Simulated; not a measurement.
# Se4Gd2Ti2, PBE: a self-consistent calculation at fixed positions

Program: an electronic-structure code (development build), plane waves with its own PAW datasets. The cell is a known structure type with other elements put in, then strained and with its atoms displaced. It was generated, and needn't be a real material.

## Input

Lengths are in Å, energies in eV and positions fractional. Keys for the starting density, mixing and convergence are left out.

```yaml
crystal:
  lattice:
    - [-0.166437, 7.665382, 0.128317]
    - [7.868788, -0.166437, -0.032552]
    - [3.876473, 3.64975, -5.89927]
  atoms:
    - { symbol: Se, position: [0.777303, 0.843214, 0.40178] }
    - { symbol: Se, position: [0.535206, 0.02823, 0.953499] }
    - { symbol: Gd, position: [0.986073, 0.986846, 0.005318] }
    - { symbol: Gd, position: [0.74441, 0.229657, 0.519849] }
    - { symbol: Ti, position: [0.536244, 0.545371, 0.970628] }
    - { symbol: Ti, position: [0.336222, 0.797197, 0.423937] }
    - { symbol: Se, position: [0.224185, 0.205576, 0.56891] }
    - { symbol: Se, position: [0.952378, 0.486787, 0.062779] }
kpoints:
  mp_grid: { grid: [3, 3, 3], shift: [0.0, 0.0, 0.0] }
magnetization:
  spin_polarized: false
scf:
  occupations: { method: fermi_dirac }
  lower_state_search: "off"
hamiltonian:
  pseudopotentials: { kind: paw }
  xc: pbe
basis:
  ecutwfc: 420
```

## Result

- Free energy: -45524.6598 eV per cell, -5690.5825 eV per atom (its zero depends on the PAW datasets)
- Energy extrapolated to zero smearing: -45523.4348 eV per cell
- Valence electrons: 124
- k-points at the start of the run: 14
- Spin: not polarised

Electrons near each atom are the smooth valence density's integral over a sphere (radii in Å: Se 1.40, Gd 1.40, Ti 1.40). The spheres may overlap, only waves up to 11 Å⁻¹ are summed, and the values aren't ionic charges.

| Atom | Electrons |
|---|---|
| Se 1 | 15.07 |
| Se 2 | 14.99 |
| Gd 3 | 15.98 |
| Gd 4 | 15.83 |
| Ti 5 | 10.24 |
| Ti 6 | 10.29 |
| Se 7 | 14.92 |
| Se 8 | 14.88 |

Long-wave Fourier components of the smooth valence density, as its integral over the cell times exp(-iG·r), in electrons:

| h k l | d, Å | Re | Im |
|---|---|---|---|
| 0 1 1 | 6.581 | 10.3 | 13.2 |
| 1 0 0 | 6.537 | 4.07 | 17.9 |
| 0 1 0 | 6.537 | 22.5 | -6.98 |
| 1 0 1 | 6.342 | 14.7 | -5.22 |
| 0 0 1 | 5.944 | 3.41 | -5.18 |
| 1 -1 0 | 5.606 | -0.58 | 6.10 |
| 1 1 1 | 5.372 | -0.06 | 1.56 |
| 1 -1 -1 | 4.140 | -6.72 | -10.7 |
| 1 1 0 | 4.023 | -6.08 | -2.96 |
| 1 -1 1 | 4.020 | -0.42 | -4.20 |
| 1 1 2 | 3.950 | -4.77 | 2.11 |
| 0 2 1 | 3.932 | 89.9 | -9.62 |
| 2 0 1 | 3.829 | 89.2 | -3.27 |
| 1 0 -1 | 3.568 | -3.42 | 12.4 |

This state isn't known to be the ground state.
